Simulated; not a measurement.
# Re2S4, a composed functional: a self-consistent calculation at fixed positions

Program: an electronic-structure code (development build), plane waves with its own PAW datasets. The cell is a known structure type with other elements put in, at an estimated volume. It was generated, and needn't be a real material.

## Input

Lengths are in Å, energies in eV and positions fractional. Keys for the starting density, mixing and convergence are left out.

```yaml
crystal:
  lattice:
    - [1.54738505, 2.68014857, 0.0]
    - [-1.54738505, 2.68014857, 0.0]
    - [0.0, 0.0, 12.09465313]
  atoms:
    - { symbol: Re, position: [0.33333, 0.33334, 0.25] }
    - { symbol: Re, position: [0.66666, 0.66667, 0.75] }
    - { symbol: S, position: [0.33333, 0.33334, 0.6225] }
    - { symbol: S, position: [0.66666, 0.66667, 0.1225] }
    - { symbol: S, position: [0.33333, 0.33334, 0.8775] }
    - { symbol: S, position: [0.66667, 0.66667, 0.3775] }
kpoints:
  mp_grid: { grid: [7, 7, 2], shift: [0.0, 0.0, 0.5] }
magnetization:
  spin_polarized: false
scf:
  occupations: { method: fermi_dirac }
  lower_state_search: "off"
hamiltonian:
  pseudopotentials: { kind: paw }
  xc:
    exchange: { pbe: { weight: 1.0, kappa: 0.532, mu: 0.2229 } }
    correlation: pbesol
basis:
  ecutwfc: 420
```

## Result

- Free energy: -25360.6724 eV per cell, -4226.7787 eV per atom (its zero depends on the PAW datasets)
- Energy extrapolated to zero smearing: -25360.5926 eV per cell
- Valence electrons: 54
- k-points at the start of the run: 8
- Spin: not polarised

Electrons near each atom are the smooth valence density's integral over a sphere (radii in Å: Re 1.40, S 1.32). The spheres may overlap, only waves up to 11 Å⁻¹ are summed, and the values aren't ionic charges.

| Atom | Electrons |
|---|---|
| Re 1 | 14.09 |
| Re 2 | 14.09 |
| S 3 | 5.60 |
| S 4 | 5.60 |
| S 5 | 5.60 |
| S 6 | 5.60 |

Long-wave Fourier components of the smooth valence density, as its integral over the cell times exp(-iG·r), in electrons:

| h k l | d, Å | Re | Im |
|---|---|---|---|
| 0 0 2 | 6.047 | -24.7 | 0.00 |
| 0 0 4 | 3.024 | 6.24 | 0.00 |
| 0 1 0 | 2.680 | -11.5 | 0.00 |
| 1 0 0 | 2.680 | -11.5 | 0.00 |
| 1 1 0 | 2.680 | -11.5 | 0.00 |
| 0 1 1 | 2.617 | -7.30 | 0.00 |
| 0 1 -1 | 2.617 | 7.30 | 0.00 |
| 1 0 1 | 2.617 | -7.30 | 0.00 |
| 1 0 -1 | 2.617 | 7.30 | 0.00 |
| 1 1 1 | 2.617 | 7.30 | 0.00 |
| 1 1 -1 | 2.617 | -7.30 | 0.00 |
| 0 1 2 | 2.450 | 6.27 | 0.00 |
| 0 1 -2 | 2.450 | 6.27 | 0.00 |
| 1 0 2 | 2.450 | 6.27 | 0.00 |

This state isn't known to be the ground state.
